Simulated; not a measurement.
# Sr2Ir4, r2SCAN: a self-consistent calculation at fixed positions

Program: an electronic-structure code (development build), plane waves with its own PAW datasets. The cell matches entry 1523825 of the Crystallography Open Database, at 1.040 times its volume per atom.

## Input

Lengths are in Å, energies in eV and positions fractional. Keys for the starting density, mixing and convergence are left out.

```yaml
crystal:
  lattice:
    - [0.0, 3.97640445, 3.97640445]
    - [3.97640445, 0.0, 3.97640445]
    - [3.97640445, 3.97640445, 0.0]
  atoms:
    - { symbol: Sr, position: [0.0, 0.0, 0.0] }
    - { symbol: Sr, position: [0.25, 0.25, 0.25] }
    - { symbol: Ir, position: [0.625, 0.625, 0.625] }
    - { symbol: Ir, position: [0.125, 0.625, 0.625] }
    - { symbol: Ir, position: [0.625, 0.625, 0.125] }
    - { symbol: Ir, position: [0.625, 0.125, 0.625] }
kpoints:
  mp_grid: { grid: [4, 4, 4], shift: [0.0, 0.0, 0.0] }
magnetization:
  spin_polarized: false
scf:
  occupations: { method: fermi_dirac }
  lower_state_search: "off"
hamiltonian:
  pseudopotentials: { kind: paw }
  xc: r2scan
basis:
  ecutwfc: 500
```

## Result

- Free energy: -54906.6098 eV per cell, -9151.1016 eV per atom (its zero depends on the PAW datasets)
- Energy extrapolated to zero smearing: -54906.5153 eV per cell
- Valence electrons: 88
- k-points at the start of the run: 8
- Spin: not polarised

Electrons near each atom are the smooth valence density's integral over a sphere (radii in Å: Sr 1.40, Ir 1.40). The spheres may overlap, only waves up to 11 Å⁻¹ are summed, and the values aren't ionic charges.

| Atom | Electrons |
|---|---|
| Sr 1 | 8.12 |
| Sr 2 | 8.12 |
| Ir 3 | 15.85 |
| Ir 4 | 15.85 |
| Ir 5 | 15.85 |
| Ir 6 | 15.85 |

Long-wave Fourier components of the smooth valence density, as its integral over the cell times exp(-iG·r), in electrons:

| h k l | d, Å | Re | Im |
|---|---|---|---|
| 0 0 1 | 4.592 | -12.1 | 12.1 |
| 0 1 0 | 4.592 | -12.1 | 12.1 |
| 1 0 0 | 4.592 | -12.1 | 12.1 |
| 1 1 1 | 4.592 | -12.1 | -12.1 |
| 0 1 -1 | 2.812 | 8.29 | 0.00 |
| 1 0 -1 | 2.812 | 8.29 | 0.00 |
| 1 1 2 | 2.812 | 8.29 | 0.00 |
| 1 2 1 | 2.812 | 8.29 | 0.00 |
| 1 -1 0 | 2.812 | 8.29 | 0.00 |
| 2 1 1 | 2.812 | 8.29 | 0.00 |
| 0 1 2 | 2.398 | 14.2 | 14.2 |
| 0 2 1 | 2.398 | 14.2 | 14.2 |
| 1 0 2 | 2.398 | 14.2 | 14.2 |
| 1 1 -1 | 2.398 | 14.2 | -14.2 |

This state isn't known to be the ground state.
